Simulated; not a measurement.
# Te2Cu3O6Br2, PBE: a self-consistent calculation at fixed positions

Program: an electronic-structure code (development build), plane waves with its own PAW datasets. The cell is a slab in vacuum. It was generated, and needn't be a real material.

## Input

Lengths are in Å, energies in eV and positions fractional. Keys for the starting density, mixing and convergence are left out.

```yaml
crystal:
  lattice:
    - [8.714066, 0.0, 0.0]
    - [-0.067867, 5.462874, 0.0]
    - [0.0, 0.0, 21.98747026]
  atoms:
    - { symbol: Te, position: [0.264684, 0.690725, 0.40310263] }
    - { symbol: Te, position: [0.834812, 0.40714, 0.4447522] }
    - { symbol: Cu, position: [0.449241, 0.209533, 0.47609618] }
    - { symbol: Cu, position: [0.892557, 0.291567, 0.59851316] }
    - { symbol: O, position: [0.544436, 0.030782, 0.54053716] }
    - { symbol: O, position: [0.681914, 0.71924, 0.44914102] }
    - { symbol: O, position: [0.787944, 0.467014, 0.53927582] }
    - { symbol: O, position: [0.395813, 0.41398, 0.40148684] }
    - { symbol: Cu, position: [0.677664, 0.741435, 0.53266822] }
    - { symbol: O, position: [0.681106, 0.230478, 0.4276651] }
    - { symbol: O, position: [0.394317, 0.918746, 0.42660777] }
    - { symbol: Br, position: [0.316178, 0.494019, 0.54957959] }
    - { symbol: Br, position: [0.012553, 0.016745, 0.51012353] }
kpoints:
  mp_grid: { grid: [2, 4, 1], shift: [0.0, 0.5, 0.0] }
magnetization:
  spin_polarized: false
scf:
  occupations: { method: fermi_dirac }
hamiltonian:
  pseudopotentials: { kind: paw }
  xc: pbe
basis:
  ecutwfc: 420
efield:
  axis: 3
  dipole_correction: true
```

## Result

- Free energy: -42792.7802 eV per cell, -3291.7523 eV per atom (its zero depends on the PAW datasets)
- Energy extrapolated to zero smearing: -42792.6347 eV per cell
- Valence electrons: 139
- k-points at the start of the run: 4
- Spin: not polarised

Electrons near each atom are the smooth valence density's integral over a sphere (radii in Å: Te 1.40, Cu 1.40, O 0.95, Br 1.40). The spheres may overlap, only waves up to 11 Å⁻¹ are summed, and the values aren't ionic charges.

| Atom | Electrons |
|---|---|
| Te 1 | 14.64 |
| Te 2 | 14.70 |
| Cu 3 | 18.61 |
| Cu 4 | 18.27 |
| O 5 | 5.43 |
| O 6 | 5.49 |
| O 7 | 5.67 |
| O 8 | 5.59 |
| Cu 9 | 19.05 |
| O 10 | 5.79 |
| O 11 | 5.74 |
| Br 12 | 5.96 |
| Br 13 | 5.99 |

Long-wave Fourier components of the smooth valence density, as its integral over the cell times exp(-iG·r), in electrons:

| h k l | d, Å | Re | Im |
|---|---|---|---|
| 0 0 1 | 21.988 | -127 | -7.53 |
| 0 0 2 | 10.994 | 93.8 | 12.6 |
| 1 0 0 | 8.713 | -20.0 | 24.4 |
| 1 0 1 | 8.101 | 6.10 | -11.6 |
| 1 0 -1 | 8.101 | 34.5 | -36.7 |
| 0 0 3 | 7.329 | -51.4 | -13.7 |
| 1 0 2 | 6.829 | 1.75 | 2.65 |
| 1 0 -2 | 6.829 | -43.6 | 43.1 |
| 1 0 3 | 5.609 | -1.55 | 0.55 |
| 1 0 -3 | 5.609 | 43.6 | -40.2 |
| 0 0 4 | 5.497 | 12.1 | 11.2 |
| 0 1 0 | 5.463 | -16.8 | -14.4 |
| 0 1 1 | 5.302 | 21.3 | 14.9 |
| 0 1 -1 | 5.302 | 6.30 | 10.3 |

This state isn't known to be the ground state.
